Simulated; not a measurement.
# Tl3Pd3Y3, PBE: a self-consistent calculation at fixed positions

Program: an electronic-structure code (development build), plane waves with its own PAW datasets. The cell is a known structure type with other elements put in, at an estimated volume. It was generated, and needn't be a real material.

## Input

Lengths are in Å, energies in eV and positions fractional. Keys for the starting density, mixing and convergence are left out.

```yaml
crystal:
  lattice:
    - [3.856135, 6.679018, 0.0]
    - [-3.856135, 6.679018, 0.0]
    - [0.0, 0.0, 3.780661]
  atoms:
    - { symbol: Tl, position: [0.245, 0.755, 0.0] }
    - { symbol: Tl, position: [0.755, 0.0, 0.0] }
    - { symbol: Tl, position: [0.0, 0.245, 0.0] }
    - { symbol: Pd, position: [0.0, 0.0, 0.5] }
    - { symbol: Pd, position: [0.3333, 0.3334, 0.0] }
    - { symbol: Pd, position: [0.6667, 0.6666, 0.0] }
    - { symbol: "Y", position: [0.585, 0.415, 0.5] }
    - { symbol: "Y", position: [0.415, 0.0, 0.5] }
    - { symbol: "Y", position: [0.0, 0.585, 0.5] }
kpoints:
  mp_grid: { grid: [3, 3, 5], shift: [0.0, 0.0, 0.5] }
magnetization:
  spin_polarized: false
scf:
  occupations: { method: fermi_dirac }
  lower_state_search: "off"
hamiltonian:
  pseudopotentials: { kind: paw }
  xc: pbe
basis:
  ecutwfc: 420
```

## Result

- Free energy: -66802.6324 eV per cell, -7422.5147 eV per atom (its zero depends on the PAW datasets)
- Energy extrapolated to zero smearing: -66802.5461 eV per cell
- Valence electrons: 126
- k-points at the start of the run: 12
- Spin: not polarised

Electrons near each atom are the smooth valence density's integral over a sphere (radii in Å: Tl 1.40, Pd 1.40, Y 1.40). The spheres may overlap, only waves up to 11 Å⁻¹ are summed, and the values aren't ionic charges.

| Atom | Electrons |
|---|---|
| Tl 1 | 11.49 |
| Tl 2 | 11.49 |
| Tl 3 | 11.49 |
| Pd 4 | 17.56 |
| Pd 5 | 17.34 |
| Pd 6 | 17.34 |
| Y 7 | 8.85 |
| Y 8 | 8.85 |
| Y 9 | 8.85 |

Long-wave Fourier components of the smooth valence density, as its integral over the cell times exp(-iG·r), in electrons:

| h k l | d, Å | Re | Im |
|---|---|---|---|
| 0 1 0 | 6.679 | 5.33 | 0.00 |
| 1 1 0 | 6.679 | 5.34 | 0.00 |
| 1 0 0 | 6.679 | 5.34 | 0.00 |
| 1 2 0 | 3.856 | 24.8 | 4.15 |
| 1 -1 0 | 3.856 | 24.8 | 4.15 |
| 2 1 0 | 3.856 | 24.8 | -4.15 |
| 0 0 1 | 3.781 | 19.6 | 0.00 |
| 0 2 0 | 3.340 | 3.81 | 0.00 |
| 2 2 0 | 3.340 | 3.78 | 0.00 |
| 2 0 0 | 3.340 | 3.78 | 0.00 |
| 0 1 1 | 3.290 | -12.8 | 0.00 |
| 0 1 -1 | 3.290 | -12.8 | 0.00 |
| 1 0 1 | 3.290 | -12.8 | 0.00 |
| 1 0 -1 | 3.290 | -12.8 | 0.00 |

This state isn't known to be the ground state.
